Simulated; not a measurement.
# GdMnGa3, PBEsol with spin-orbit coupling: a self-consistent calculation at fixed positions

Program: an electronic-structure code (development build), plane waves with its own PAW datasets. The cell is a known structure type with other elements put in, then strained and with its atoms displaced. It was generated, and needn't be a real material.

## Input

Lengths are in Å, energies in eV and positions fractional. Keys for the starting density, mixing and convergence are left out.

```yaml
crystal:
  lattice:
    - [-0.014364, 4.033776, 0.009923]
    - [4.071916, -0.014364, -0.007575]
    - [2.038462, 1.997019, -5.174588]
  atoms:
    - { symbol: Gd, position: [0.108139, 0.105651, 0.752963], spin: 7, spin_axis: [-0.98926, 0.14462, -0.02109] }
    - { symbol: Mn, position: [0.47508, 0.527107, 0.991272], spin: 4.5, spin_axis: [-0.98926, 0.14462, -0.02109] }
    - { symbol: Ga, position: [0.783136, 0.339171, 0.298952] }
    - { symbol: Ga, position: [0.419168, 0.85323, 0.225098] }
    - { symbol: Ga, position: [0.776729, 0.796621, 0.489354] }
kpoints:
  mp_grid: { grid: [5, 5, 4], shift: [0.0, 0.0, 0.0] }
magnetization:
  noncollinear: true
  spin_orbit: true
scf:
  occupations: { method: fermi_dirac }
hamiltonian:
  pseudopotentials: { kind: paw_fr }
  xc: pbesol
basis:
  ecutwfc: 420
```

## Result

- Free energy: -24336.5117 eV per cell, -4867.3023 eV per atom (its zero depends on the PAW datasets)
- Energy extrapolated to zero smearing: -24336.4499 eV per cell
- Valence electrons: 72
- k-points at the start of the run: 100
- Spin: spinor wavefunctions
- Total spin moment of the cell: about (-9.8, -2.5, -1.5) μB

Electrons near each atom are the smooth valence density's integral over a sphere (radii in Å: Gd 1.40, Mn 1.40, Ga 1.40). The spheres may overlap, only waves up to 11 Å⁻¹ are summed, and the values aren't ionic charges. The spin moments are the program's own, under a smooth weight round each atom that overlaps its neighbours', so an atom can show some of a neighbour's spin and they needn't add up to the total.

| Atom | Electrons | Spin moment (x, y, z), μB |
|---|---|---|
| Gd 1 | 15.75 | -6.27, -1.79, -0.98 |
| Mn 2 | 14.66 | -2.75, -0.52, -0.38 |
| Ga 3 | 12.68 | -0.01, 0.00, 0.00 |
| Ga 4 | 12.61 | -0.06, -0.01, -0.01 |
| Ga 5 | 12.68 | -0.03, -0.01, 0.00 |

Long-wave Fourier components of the smooth valence density, as its integral over the cell times exp(-iG·r), in electrons:

| h k l | d, Å | Re | Im |
|---|---|---|---|
| 0 0 1 | 5.176 | 0.43 | -7.41 |
| 0 1 1 | 3.794 | -3.82 | 4.05 |
| 0 1 0 | 3.784 | 1.83 | 3.64 |
| 1 0 0 | 3.765 | -7.11 | 5.48 |
| 1 0 1 | 3.752 | -2.06 | -0.13 |
| 1 -1 0 | 2.876 | 11.9 | 4.75 |
| 1 1 1 | 2.856 | 11.3 | -5.36 |
| 0 1 2 | 2.637 | -10.1 | 10.2 |
| 1 0 -1 | 2.628 | -22.5 | -25.1 |
| 0 1 -1 | 2.628 | -15.4 | -9.08 |
| 1 0 2 | 2.616 | -16.2 | 12.4 |
| 0 0 2 | 2.588 | -6.15 | 4.65 |
| 1 -1 -1 | 2.520 | 1.26 | -20.1 |
| 1 -1 1 | 2.507 | 2.52 | 26.5 |

A later search on this cell and these settings reached a lower state, so the state above isn't the ground state.
